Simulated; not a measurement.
# Zn2Mo4Se8, r2SCAN: a self-consistent calculation at fixed positions

Program: an electronic-structure code (development build), plane waves with its own PAW datasets. The cell is a known structure type with other elements put in, then strained and with its atoms displaced. It was generated, and needn't be a real material.

## Input

Lengths are in Å, energies in eV and positions fractional. Keys for the starting density, mixing and convergence are left out.

```yaml
crystal:
  lattice:
    - [0.023417, 5.336538, 5.320979]
    - [5.3199, 0.024366, 5.32003]
    - [5.339156, 5.354844, 0.00511]
  atoms:
    - { symbol: Zn, position: [0.006444, 0.000796, 0.996684] }
    - { symbol: Zn, position: [0.257368, 0.255213, 0.239867] }
    - { symbol: Mo, position: [0.621855, 0.627927, 0.623219] }
    - { symbol: Mo, position: [0.124026, 0.615628, 0.630067] }
    - { symbol: Mo, position: [0.621979, 0.626139, 0.124332] }
    - { symbol: Mo, position: [0.626139, 0.123348, 0.618828] }
    - { symbol: Se, position: [0.376297, 0.387002, 0.383269] }
    - { symbol: Se, position: [0.405997, 0.866584, 0.867353] }
    - { symbol: Se, position: [0.386813, 0.380862, 0.850335] }
    - { symbol: Se, position: [0.865827, 0.408842, 0.859353] }
    - { symbol: Se, position: [0.850078, 0.384341, 0.37851] }
    - { symbol: Se, position: [0.860022, 0.863592, 0.862999] }
    - { symbol: Se, position: [0.389078, 0.84311, 0.379397] }
    - { symbol: Se, position: [0.859329, 0.860254, 0.405555] }
kpoints:
  mp_grid: { grid: [3, 3, 3], shift: [0.5, 0.0, 0.5] }
magnetization:
  spin_polarized: false
scf:
  occupations: { method: gaussian, width: 0.0118 }
  lower_state_search: "off"
hamiltonian:
  pseudopotentials: { kind: paw }
  xc: r2scan
basis:
  ecutwfc: 500
```

## Result

- Free energy: -70350.5320 eV per cell, -5025.0380 eV per atom (its zero depends on the PAW datasets)
- Energy extrapolated to zero smearing: -70350.5320 eV per cell
- Valence electrons: 208
- k-points at the start of the run: 14
- Spin: not polarised

Electrons near each atom are the smooth valence density's integral over a sphere (radii in Å: Zn 1.40, Mo 1.40, Se 1.40). The spheres may overlap, only waves up to 11 Å⁻¹ are summed, and the values aren't ionic charges.

| Atom | Electrons |
|---|---|
| Zn 1 | 11.20 |
| Zn 2 | 11.29 |
| Mo 3 | 12.64 |
| Mo 4 | 12.62 |
| Mo 5 | 12.66 |
| Mo 6 | 12.61 |
| Se 7 | 15.26 |
| Se 8 | 15.28 |
| Se 9 | 15.25 |
| Se 10 | 15.28 |
| Se 11 | 15.22 |
| Se 12 | 15.25 |
| Se 13 | 15.24 |
| Se 14 | 15.26 |

Long-wave Fourier components of the smooth valence density, as its integral over the cell times exp(-iG·r), in electrons:

| h k l | d, Å | Re | Im |
|---|---|---|---|
| 1 1 1 | 6.167 | -12.4 | -14.6 |
| 0 0 1 | 6.159 | -12.3 | 13.0 |
| 1 0 0 | 6.131 | -14.5 | 13.2 |
| 0 1 0 | 6.129 | -14.7 | 13.9 |
| 1 0 1 | 5.333 | -1.69 | -0.48 |
| 1 1 0 | 5.318 | -4.05 | 0.20 |
| 0 1 1 | 5.318 | 0.21 | -0.08 |
| 1 1 2 | 3.781 | 19.9 | 0.47 |
| 2 1 1 | 3.768 | 20.2 | -2.05 |
| 0 1 -1 | 3.764 | 20.2 | -1.05 |
| 1 2 1 | 3.762 | 20.3 | -0.70 |
| 1 0 -1 | 3.759 | 19.9 | -2.89 |
| 1 -1 0 | 3.751 | 20.2 | 2.14 |
| 2 1 2 | 3.223 | 19.4 | -18.5 |

This state isn't known to be the ground state.
